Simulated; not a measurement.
# Se3SnZnCu2, r2SCAN: a self-consistent calculation at fixed positions

Program: an electronic-structure code (development build), plane waves with its own PAW datasets. The cell is a crystal's, with a point defect. It was generated, and needn't be a real material.

## Input

Lengths are in Å, energies in eV and positions fractional. Keys for the starting density, mixing and convergence are left out.

```yaml
crystal:
  lattice:
    - [0.029569, 5.865479, 0.071817]
    - [5.758687, 0.029569, -0.028718]
    - [2.922197, 2.877329, -5.666515]
  atoms:
    - { symbol: Se, position: [0.393491, 0.406346, 0.720582] }
    - { symbol: Se, position: [0.599291, 0.127114, 0.279019] }
    - { symbol: Se, position: [0.875781, 0.878192, 0.721428] }
    - { symbol: Sn, position: [0.510523, 0.505599, 0.997871] }
    - { symbol: Zn, position: [0.010432, 0.998904, 0.998706] }
    - { symbol: Cu, position: [0.74487, 0.251143, 0.496282] }
    - { symbol: Cu, position: [0.250623, 0.754488, 0.499212] }
kpoints:
  mp_grid: { grid: [4, 4, 3], shift: [0.0, 0.5, 0.5] }
magnetization:
  spin_polarized: false
scf:
  occupations: { method: cold, width: 0.1054 }
  lower_state_search: "off"
hamiltonian:
  pseudopotentials: { kind: paw }
  xc: r2scan
total_charge: -1
basis:
  ecutwfc: 500
```

## Result

- Free energy: -39054.0395 eV per cell, -5579.1485 eV per atom (its zero depends on the PAW datasets)
- Energy extrapolated to zero smearing: -39054.0383 eV per cell
- Valence electrons: 113
- k-points at the start of the run: 24
- Spin: not polarised

Electrons near each atom are the smooth valence density's integral over a sphere (radii in Å: Se 1.40, Sn 1.40, Zn 1.40, Cu 1.40). The spheres may overlap, only waves up to 11 Å⁻¹ are summed, and the values aren't ionic charges.

| Atom | Electrons |
|---|---|
| Se 1 | 15.22 |
| Se 2 | 15.24 |
| Se 3 | 15.22 |
| Sn 4 | 12.38 |
| Zn 5 | 10.95 |
| Cu 6 | 18.48 |
| Cu 7 | 18.49 |

Long-wave Fourier components of the smooth valence density, as its integral over the cell times exp(-iG·r), in electrons:

| h k l | d, Å | Re | Im |
|---|---|---|---|
| 0 0 1 | 5.687 | -20.3 | 13.6 |
| 1 0 0 | 5.265 | -13.8 | 9.25 |
| 1 0 1 | 5.160 | 9.18 | 8.36 |
| 0 1 1 | 5.158 | -14.6 | -9.00 |
| 0 1 0 | 5.117 | 7.64 | -7.43 |
| 1 1 1 | 4.130 | -25.4 | -2.52 |
| 1 -1 0 | 4.087 | 0.11 | -2.99 |
| 1 -1 -1 | 3.358 | 49.1 | -34.5 |
| 1 1 0 | 3.358 | 50.5 | 33.0 |
| 1 1 2 | 3.326 | 50.1 | -34.4 |
| 1 -1 1 | 3.281 | 42.6 | 34.7 |
| 1 0 -1 | 3.220 | -3.28 | -9.68 |
| 0 1 2 | 3.181 | -1.77 | 9.81 |
| 0 1 -1 | 3.152 | 8.42 | 10.6 |

This state isn't known to be the ground state.
